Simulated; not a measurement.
# TeO2Li2, PBE: a self-consistent calculation at fixed positions

Program: an electronic-structure code (development build), plane waves with its own PAW datasets. The cell is a known structure type with other elements put in, then strained and with its atoms displaced. It was generated, and needn't be a real material.

## Input

Lengths are in Å, energies in eV and positions fractional. Keys for the starting density, mixing and convergence are left out.

```yaml
crystal:
  lattice:
    - [-0.005817, 3.464972, -0.027261]
    - [3.51244, -0.005817, 0.010018]
    - [1.737462, 1.772705, -5.498232]
  atoms:
    - { symbol: Te, position: [0.00998, 0.980544, 0.006959] }
    - { symbol: O, position: [0.264655, 0.812751, 0.47596] }
    - { symbol: O, position: [0.683015, 0.219826, 0.529579] }
    - { symbol: Li, position: [0.361231, 0.342962, 0.321866] }
    - { symbol: Li, position: [0.656671, 0.641415, 0.705814] }
kpoints:
  mp_grid: { grid: [6, 5, 4], shift: [0.0, 0.5, 0.0] }
magnetization:
  spin_polarized: false
scf:
  occupations: { method: cold, width: 0.1421 }
  lower_state_search: "off"
hamiltonian:
  pseudopotentials: { kind: paw }
  xc: pbe
basis:
  ecutwfc: 420
```

## Result

- Free energy: -8521.2349 eV per cell, -1704.2470 eV per atom (its zero depends on the PAW datasets)
- Energy extrapolated to zero smearing: -8521.2343 eV per cell
- Valence electrons: 34
- k-points at the start of the run: 62
- Spin: not polarised

Electrons near each atom are the smooth valence density's integral over a sphere (radii in Å: Te 1.40, O 0.95, Li 1.40). The spheres may overlap, only waves up to 11 Å⁻¹ are summed, and the values aren't ionic charges.

| Atom | Electrons |
|---|---|
| Te 1 | 13.87 |
| O 2 | 5.38 |
| O 3 | 5.38 |
| Li 4 | 3.78 |
| Li 5 | 3.24 |

Long-wave Fourier components of the smooth valence density, as its integral over the cell times exp(-iG·r), in electrons:

| h k l | d, Å | Re | Im |
|---|---|---|---|
| 0 0 1 | 5.489 | 0.45 | -0.24 |
| 0 1 0 | 3.351 | 10.5 | 0.84 |
| 0 1 1 | 3.340 | 6.88 | 1.03 |
| 1 0 1 | 3.319 | 8.75 | -0.64 |
| 1 0 0 | 3.289 | 5.32 | -0.89 |
| 0 0 2 | 2.744 | 13.8 | -0.55 |
| 0 1 -1 | 2.541 | 7.73 | 2.08 |
| 1 0 2 | 2.536 | 11.8 | -1.91 |
| 0 1 2 | 2.527 | 10.9 | -0.08 |
| 1 0 -1 | 2.496 | 14.2 | 0.49 |
| 1 -1 0 | 2.471 | 3.62 | -3.76 |
| 1 1 1 | 2.463 | 3.90 | -0.52 |
| 1 -1 1 | 2.266 | 12.0 | 0.32 |
| 1 1 2 | 2.253 | 12.3 | 0.23 |

This state isn't known to be the ground state.
